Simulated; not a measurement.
# Ag4Mg4As3, PBE: a self-consistent calculation at fixed positions

Program: an electronic-structure code (development build), plane waves with its own PAW datasets. The cell is a crystal's, with a point defect. It was generated, and needn't be a real material.

## Input

Lengths are in Å, energies in eV and positions fractional. Keys for the starting density, mixing and convergence are left out.

```yaml
crystal:
  lattice:
    - [-5.742271, -0.164881, -0.089958]
    - [0.089958, 0.140646, 6.269914]
    - [-2.661276, 6.326101, 3.230624]
  atoms:
    - { symbol: Ag, position: [0.648212, 0.092328, 0.288345] }
    - { symbol: Ag, position: [0.126653, 0.63599, 0.235171] }
    - { symbol: Ag, position: [0.870052, 0.925715, 0.712956] }
    - { symbol: Ag, position: [0.339897, 0.308759, 0.809391] }
    - { symbol: Mg, position: [0.966829, 0.942392, 0.017743] }
    - { symbol: Mg, position: [0.541667, 0.494314, 0.997938] }
    - { symbol: Mg, position: [0.249096, 0.724736, 0.484425] }
    - { symbol: Mg, position: [0.729622, 0.25938, 0.495673] }
    - { symbol: As, position: [0.240983, 0.274623, 0.512545] }
    - { symbol: As, position: [0.747702, 0.731737, 0.508345] }
    - { symbol: As, position: [0.586303, 0.999903, 0.979663] }
kpoints:
  mp_grid: { grid: [4, 3, 3], shift: [0.0, 0.0, 0.0] }
magnetization:
  spin_polarized: false
scf:
  occupations: { method: tetrahedron }
  lower_state_search: "off"
hamiltonian:
  pseudopotentials: { kind: paw }
  xc: pbe
basis:
  ecutwfc: 420
```

## Result

- Free energy: -52624.0341 eV per cell, -4784.0031 eV per atom (its zero depends on the PAW datasets)
- Valence electrons: 161
- k-points at the start of the run: 19
- Spin: not polarised

Electrons near each atom are the smooth valence density's integral over a sphere (radii in Å: Ag 1.40, Mg 1.40, As 1.40). The spheres may overlap, only waves up to 11 Å⁻¹ are summed, and the values aren't ionic charges.

| Atom | Electrons |
|---|---|
| Ag 1 | 18.31 |
| Ag 2 | 18.26 |
| Ag 3 | 18.43 |
| Ag 4 | 18.21 |
| Mg 5 | 9.37 |
| Mg 6 | 8.85 |
| Mg 7 | 8.99 |
| Mg 8 | 9.22 |
| As 9 | 14.14 |
| As 10 | 14.18 |
| As 11 | 14.26 |

Long-wave Fourier components of the smooth valence density, as its integral over the cell times exp(-iG·r), in electrons:

| h k l | d, Å | Re | Im |
|---|---|---|---|
| 0 0 1 | 6.326 | -13.7 | 0.39 |
| 0 1 1 | 5.713 | 20.1 | 5.63 |
| 0 1 0 | 5.519 | 19.0 | -1.89 |
| 1 0 0 | 5.332 | -7.30 | 10.2 |
| 1 0 1 | 5.121 | -11.2 | -3.04 |
| 1 -1 0 | 4.290 | 13.0 | 10.4 |
| 1 1 1 | 4.171 | 12.3 | -3.02 |
| 1 -1 -1 | 3.672 | 1.09 | -55.7 |
| 0 1 2 | 3.571 | 13.0 | 1.94 |
| 1 1 0 | 3.499 | -6.90 | 61.8 |
| 1 0 -1 | 3.488 | -12.0 | 0.30 |
| 1 1 2 | 3.466 | -6.65 | -43.3 |
| 1 -1 1 | 3.441 | 2.87 | 50.0 |
| 0 1 -1 | 3.430 | -3.44 | -6.48 |

This state isn't known to be the ground state.
